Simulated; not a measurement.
# OCNH5, a composed functional: a self-consistent calculation at fixed positions

Program: an electronic-structure code (development build), plane waves with its own PAW datasets. The system is an isolated atom, molecule or cluster in a periodic box.

## Input

Lengths are in Å, energies in eV and positions fractional. Keys for the starting density, mixing and convergence are left out.

```yaml
crystal:
  lattice:
    - [9.057863, 0.0, 0.0]
    - [0.0, 10.36027, 0.0]
    - [0.0, 0.0, 9.552743]
  atoms:
    - { symbol: O, position: [0.574712603, 0.472413915, 0.53047398] }
    - { symbol: C, position: [0.518039603, 0.590299127, 0.529547026] }
    - { symbol: "N", position: [0.534393033, 0.416678955, 0.38902799] }
    - { symbol: H, position: [0.564396333, 0.649279786, 0.452421309] }
    - { symbol: H, position: [0.541009837, 0.643279001, 0.61963219] }
    - { symbol: H, position: [0.401149367, 0.603142249, 0.508325423] }
    - { symbol: H, position: [0.598850633, 0.350720214, 0.38036781] }
    - { symbol: H, position: [0.421063707, 0.397141682, 0.403878818] }
kpoints:
  mp_grid: { grid: [1, 1, 1], shift: [0.0, 0.0, 0.0] }
magnetization:
  spin_polarized: false
scf:
  occupations: { method: fermi_dirac }
  lower_state_search: "off"
hamiltonian:
  pseudopotentials: { kind: paw }
  xc: { exchange: slater, correlation: none }
basis:
  ecutwfc: 420
```

## Result

- Free energy: -1201.4974 eV per cell, -150.1872 eV per atom (its zero depends on the PAW datasets)
- Energy extrapolated to zero smearing: -1201.4974 eV per cell
- Valence electrons: 20
- k-points at the start of the run: 1
- Spin: not polarised

Electrons near each atom are the smooth valence density's integral over a sphere (radii in Å: O 0.95, C 1.06, N 1.02, H 0.66). The spheres may overlap, only waves up to 11 Å⁻¹ are summed, and the values aren't ionic charges.

| Atom | Electrons |
|---|---|
| O 1 | 5.89 |
| C 2 | 5.13 |
| N 3 | 5.34 |
| H 4 | 0.93 |
| H 5 | 0.92 |
| H 6 | 0.87 |
| H 7 | 1.19 |
| H 8 | 0.88 |

Long-wave Fourier components of the smooth valence density, as its integral over the cell times exp(-iG·r), in electrons:

| h k l | d, Å | Re | Im |
|---|---|---|---|
| 0 1 0 | 10.360 | -16.5 | -0.56 |
| 0 0 1 | 9.553 | -17.1 | -1.99 |
| 1 0 0 | 9.058 | -17.7 | 4.32 |
| 0 1 1 | 7.023 | 11.5 | 1.46 |
| 0 1 -1 | 7.023 | 16.8 | -1.48 |
| 1 1 0 | 6.819 | 15.4 | -3.28 |
| 1 -1 0 | 6.819 | 13.9 | -4.17 |
| 1 0 1 | 6.573 | 15.3 | -1.89 |
| 1 0 -1 | 6.573 | 14.9 | -5.54 |
| 1 1 1 | 5.550 | -10.8 | 1.56 |
| 1 1 -1 | 5.550 | -15.5 | 5.06 |
| 1 -1 1 | 5.550 | -14.3 | 2.18 |
| 1 -1 -1 | 5.550 | -9.52 | 4.20 |
| 0 2 0 | 5.180 | 8.58 | 1.67 |

This state isn't known to be the ground state.
